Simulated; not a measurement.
# Rb8B2Pr2, a composed functional: a self-consistent calculation at fixed positions

Program: an electronic-structure code (development build), plane waves with its own PAW datasets. The cell is a known structure type with other elements put in, at an estimated volume. It was generated, and needn't be a real material.

## Input

Lengths are in Å, energies in eV and positions fractional. Keys for the starting density, mixing and convergence are left out.

```yaml
crystal:
  lattice:
    - [7.098339, 0.0, 0.0]
    - [-3.549169, 6.147344, 0.0]
    - [0.0, 0.0, 9.553216]
  atoms:
    - { symbol: Rb, position: [0.3333, 0.6667, 0.0] }
    - { symbol: Rb, position: [0.6666, 0.3333, 0.0] }
    - { symbol: B, position: [0.3333, 0.6667, 0.5] }
    - { symbol: B, position: [0.6666, 0.3333, 0.5] }
    - { symbol: Rb, position: [0.5, 0.0, 0.286] }
    - { symbol: Rb, position: [0.5, 0.5, 0.286] }
    - { symbol: Rb, position: [0.0, 0.5, 0.286] }
    - { symbol: Rb, position: [0.0, 0.5, 0.714] }
    - { symbol: Rb, position: [0.5, 0.5, 0.714] }
    - { symbol: Rb, position: [0.5, 0.0, 0.714] }
    - { symbol: Pr, position: [0.0, 0.0, 0.0] }
    - { symbol: Pr, position: [0.0, 0.0, 0.5] }
kpoints:
  mp_grid: { grid: [3, 3, 2], shift: [0.0, 0.0, 0.5] }
magnetization:
  spin_polarized: false
scf:
  occupations: { method: fermi_dirac }
  lower_state_search: standard
hamiltonian:
  pseudopotentials: { kind: paw }
  xc: { exchange: r2scan, correlation: pbe }
basis:
  ecutwfc: 500
```

## Result

- Free energy: -40409.4778 eV per cell, -3367.4565 eV per atom (its zero depends on the PAW datasets)
- Energy extrapolated to zero smearing: -40408.8511 eV per cell
- Valence electrons: 104
- k-points at the start of the run: 4
- Spin: not polarised

Electrons near each atom are the smooth valence density's integral over a sphere (radii in Å: Rb 1.40, B 1.15, Pr 1.40). The spheres may overlap, only waves up to 11 Å⁻¹ are summed, and the values aren't ionic charges.

| Atom | Electrons |
|---|---|
| Rb 1 | 7.54 |
| Rb 2 | 7.54 |
| B 3 | 2.26 |
| B 4 | 2.26 |
| Rb 5 | 7.56 |
| Rb 6 | 7.56 |
| Rb 7 | 7.56 |
| Rb 8 | 7.56 |
| Rb 9 | 7.56 |
| Rb 10 | 7.56 |
| Pr 11 | 10.34 |
| Pr 12 | 10.30 |

Long-wave Fourier components of the smooth valence density, as its integral over the cell times exp(-iG·r), in electrons:

| h k l | d, Å | Re | Im |
|---|---|---|---|
| 0 0 1 | 9.553 | -0.60 | 0.00 |
| 0 1 0 | 6.147 | -3.51 | 0.00 |
| 1 0 0 | 6.147 | -3.52 | 0.00 |
| 1 -1 0 | 6.147 | -3.52 | 0.00 |
| 0 1 1 | 5.170 | -1.01 | 0.00 |
| 0 1 -1 | 5.170 | -1.01 | 0.00 |
| 1 0 1 | 5.170 | -1.00 | 0.00 |
| 1 0 -1 | 5.170 | -1.00 | 0.00 |
| 1 -1 1 | 5.170 | -1.00 | 0.00 |
| 1 -1 -1 | 5.170 | -1.00 | 0.00 |
| 0 0 2 | 4.777 | 1.30 | 0.00 |
| 0 1 2 | 3.772 | 16.6 | 0.00 |
| 0 1 -2 | 3.772 | 16.6 | 0.00 |
| 1 0 2 | 3.772 | 16.6 | 0.00 |

This state isn't known to be the ground state.
